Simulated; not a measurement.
# CaTl3, PBE: a self-consistent calculation at fixed positions

Program: an electronic-structure code (development build), plane waves with its own PAW datasets. The cell is strained, with displaced atoms. It was generated, and needn't be a real material.

## Input

Lengths are in Å, energies in eV and positions fractional. Keys for the starting density, mixing and convergence are left out.

```yaml
crystal:
  lattice:
    - [4.706576, -0.124999, 0.024435]
    - [-0.124999, 4.746499, 0.052852]
    - [0.024435, 0.052852, 4.665941]
  atoms:
    - { symbol: Ca, position: [0.998937, 0.990373, 0.976888] }
    - { symbol: Tl, position: [0.008134, 0.512055, 0.501981] }
    - { symbol: Tl, position: [0.500396, 0.984838, 0.480997] }
    - { symbol: Tl, position: [0.504253, 0.504799, 0.003183] }
kpoints:
  mp_grid: { grid: [4, 4, 4], shift: [0.5, 0.5, 0.0] }
magnetization:
  spin_polarized: false
scf:
  occupations: { method: fermi_dirac }
  lower_state_search: "off"
hamiltonian:
  pseudopotentials: { kind: paw }
  xc: pbe
basis:
  ecutwfc: 420
```

## Result

- Free energy: -36149.9728 eV per cell, -9037.4932 eV per atom (its zero depends on the PAW datasets)
- Energy extrapolated to zero smearing: -36149.9237 eV per cell
- Valence electrons: 49
- k-points at the start of the run: 32
- Spin: not polarised

Electrons near each atom are the smooth valence density's integral over a sphere (radii in Å: Ca 1.40, Tl 1.40). The spheres may overlap, only waves up to 11 Å⁻¹ are summed, and the values aren't ionic charges.

| Atom | Electrons |
|---|---|
| Ca 1 | 8.47 |
| Tl 2 | 11.34 |
| Tl 3 | 11.34 |
| Tl 4 | 11.34 |

Long-wave Fourier components of the smooth valence density, as its integral over the cell times exp(-iG·r), in electrons:

| h k l | d, Å | Re | Im |
|---|---|---|---|
| 0 1 0 | 4.741 | -2.36 | 2.43 |
| 1 0 0 | 4.701 | -2.34 | -0.16 |
| 0 0 1 | 4.665 | -2.30 | -0.15 |
| 1 -1 0 | 3.430 | -1.68 | 0.26 |
| 0 1 1 | 3.364 | -1.64 | -0.69 |
| 1 0 1 | 3.330 | -1.75 | 2.65 |
| 1 0 -1 | 3.293 | -1.73 | -1.40 |
| 0 1 -1 | 3.288 | -1.66 | -0.71 |
| 1 1 0 | 3.253 | -1.55 | 0.24 |
| 1 -1 -1 | 2.775 | 23.8 | -2.00 |
| 1 -1 1 | 2.753 | 23.8 | 0.58 |
| 1 1 1 | 2.698 | 22.9 | 1.03 |
| 1 1 -1 | 2.639 | 22.6 | -1.44 |
| 0 2 0 | 2.370 | 19.5 | 0.43 |

This state isn't known to be the ground state.
